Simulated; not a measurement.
# Cl2S6Ba2, PBE: a self-consistent calculation at fixed positions

Program: an electronic-structure code (development build), plane waves with its own PAW datasets. The cell is a known structure type with other elements put in, at an estimated volume. It was generated, and needn't be a real material.

## Input

Lengths are in Å, energies in eV and positions fractional. Keys for the starting density, mixing and convergence are left out.

```yaml
crystal:
  lattice:
    - [6.901662, 0.0, 0.0]
    - [-3.450831, 5.977017, 0.0]
    - [0.0, 0.0, 5.923007]
  atoms:
    - { symbol: Cl, position: [0.0, 0.0, 0.0] }
    - { symbol: Cl, position: [0.0, 0.0, 0.5] }
    - { symbol: S, position: [0.1655, 0.331, 0.25] }
    - { symbol: S, position: [0.8345, 0.1655, 0.75] }
    - { symbol: S, position: [0.669, 0.8345, 0.25] }
    - { symbol: S, position: [0.8345, 0.669, 0.75] }
    - { symbol: S, position: [0.1655, 0.8345, 0.25] }
    - { symbol: S, position: [0.331, 0.1655, 0.75] }
    - { symbol: Ba, position: [0.3333, 0.6667, 0.75] }
    - { symbol: Ba, position: [0.6666, 0.3333, 0.25] }
kpoints:
  mp_grid: { grid: [3, 3, 3], shift: [0.0, 0.0, 0.0] }
magnetization:
  spin_polarized: false
scf:
  occupations: { method: fermi_dirac }
  lower_state_search: "off"
hamiltonian:
  pseudopotentials: { kind: paw }
  xc: pbe
basis:
  ecutwfc: 420
```

## Result

- Free energy: -19471.2988 eV per cell, -1947.1299 eV per atom (its zero depends on the PAW datasets)
- Energy extrapolated to zero smearing: -19471.1930 eV per cell
- Valence electrons: 70
- k-points at the start of the run: 8
- Spin: not polarised

Electrons near each atom are the smooth valence density's integral over a sphere (radii in Å: Cl 1.28, S 1.32, Ba 1.40). The spheres may overlap, only waves up to 11 Å⁻¹ are summed, and the values aren't ionic charges.

| Atom | Electrons |
|---|---|
| Cl 1 | 6.18 |
| Cl 2 | 6.18 |
| S 3 | 5.12 |
| S 4 | 5.12 |
| S 5 | 5.12 |
| S 6 | 5.12 |
| S 7 | 5.12 |
| S 8 | 5.12 |
| Ba 9 | 7.30 |
| Ba 10 | 7.30 |

Long-wave Fourier components of the smooth valence density, as its integral over the cell times exp(-iG·r), in electrons:

| h k l | d, Å | Re | Im |
|---|---|---|---|
| 0 1 0 | 5.977 | 9.37 | 0.00 |
| 1 0 0 | 5.977 | 9.36 | 0.00 |
| 1 -1 0 | 5.977 | 9.36 | 0.00 |
| 0 1 1 | 4.207 | -2.71 | 0.00 |
| 0 1 -1 | 4.207 | 2.71 | 0.00 |
| 1 0 1 | 4.207 | 2.71 | 0.00 |
| 1 0 -1 | 4.207 | -2.71 | 0.00 |
| 1 -1 1 | 4.207 | -2.71 | 0.00 |
| 1 -1 -1 | 4.207 | 2.71 | 0.00 |
| 1 1 0 | 3.451 | 9.68 | 0.00 |
| 1 -2 0 | 3.451 | 9.68 | 0.00 |
| 2 -1 0 | 3.451 | 9.68 | 0.01 |
| 0 2 0 | 2.989 | -4.39 | 0.00 |
| 2 0 0 | 2.989 | -4.38 | 0.00 |

This state isn't known to be the ground state.
